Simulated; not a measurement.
# V2As2, PBE: a self-consistent calculation at fixed positions

Program: an electronic-structure code (development build), plane waves with its own PAW datasets. The cell is a known structure type with other elements put in, at an estimated volume. It was generated, and needn't be a real material.

## Input

Lengths are in Å, energies in eV and positions fractional. Keys for the starting density, mixing and convergence are left out.

```yaml
crystal:
  lattice:
    - [2.59679482, 2.59679482, 0.0]
    - [-2.59679482, 2.59679482, 0.0]
    - [0.0, 0.0, 5.19358963]
  atoms:
    - { symbol: V, position: [0.0, 0.0, 0.0], spin: 2.0 }
    - { symbol: V, position: [0.5, 0.5, 0.5], spin: 2.0 }
    - { symbol: As, position: [0.0, 0.0, 0.5] }
    - { symbol: As, position: [0.5, 0.5, 0.0] }
kpoints:
  mp_grid: { grid: [5, 5, 4], shift: [0.5, 0.5, 0.0] }
magnetization:
  spin_polarized: true
scf:
  occupations: { method: gaussian, width: 0.0172 }
hamiltonian:
  pseudopotentials: { kind: paw }
  xc: pbe
basis:
  ecutwfc: 420
```

## Result

- Free energy: -15537.7661 eV per cell, -3884.4415 eV per atom (its zero depends on the PAW datasets)
- Energy extrapolated to zero smearing: -15537.7658 eV per cell
- Valence electrons: 56
- k-points at the start of the run: 18
- Spin: collinear
- Total spin moment of the cell: about 3.9 μB

Electrons near each atom are the smooth valence density's integral over a sphere (radii in Å: V 1.40, As 1.40). The spheres may overlap, only waves up to 11 Å⁻¹ are summed, and the values aren't ionic charges. The spin moments are the program's own, from other spheres that don't overlap.

| Atom | Electrons | Spin moment, μB |
|---|---|---|
| V 1 | 12.10 | 1.81 |
| V 2 | 12.10 | 1.81 |
| As 3 | 14.27 | -0.12 |
| As 4 | 14.27 | -0.12 |

Long-wave Fourier components of the smooth valence density, as the integral over the cell of the density times exp(-iG·r), in electrons:

| h k l | d, Å | Re | Im |
|---|---|---|---|
| 0 1 1 | 2.998 | -3.49 | 0.00 |
| 0 1 -1 | 2.998 | -3.49 | 0.00 |
| 1 0 1 | 2.998 | -3.49 | 0.00 |
| 1 0 -1 | 2.998 | -3.49 | 0.00 |
| 1 1 0 | 2.597 | 32.9 | 0.00 |
| 1 -1 0 | 2.597 | 32.9 | 0.00 |
| 0 0 2 | 2.597 | 33.0 | 0.00 |
| 0 2 0 | 1.836 | 23.4 | 0.00 |
| 2 0 0 | 1.836 | 23.4 | 0.00 |
| 1 1 2 | 1.836 | 23.4 | 0.00 |
| 1 1 -2 | 1.836 | 23.4 | 0.00 |
| 1 -1 2 | 1.836 | 23.4 | 0.00 |
| 1 -1 -2 | 1.836 | 23.4 | 0.00 |
| 1 2 1 | 1.566 | -2.52 | 0.00 |

This state isn't known to be the ground state.
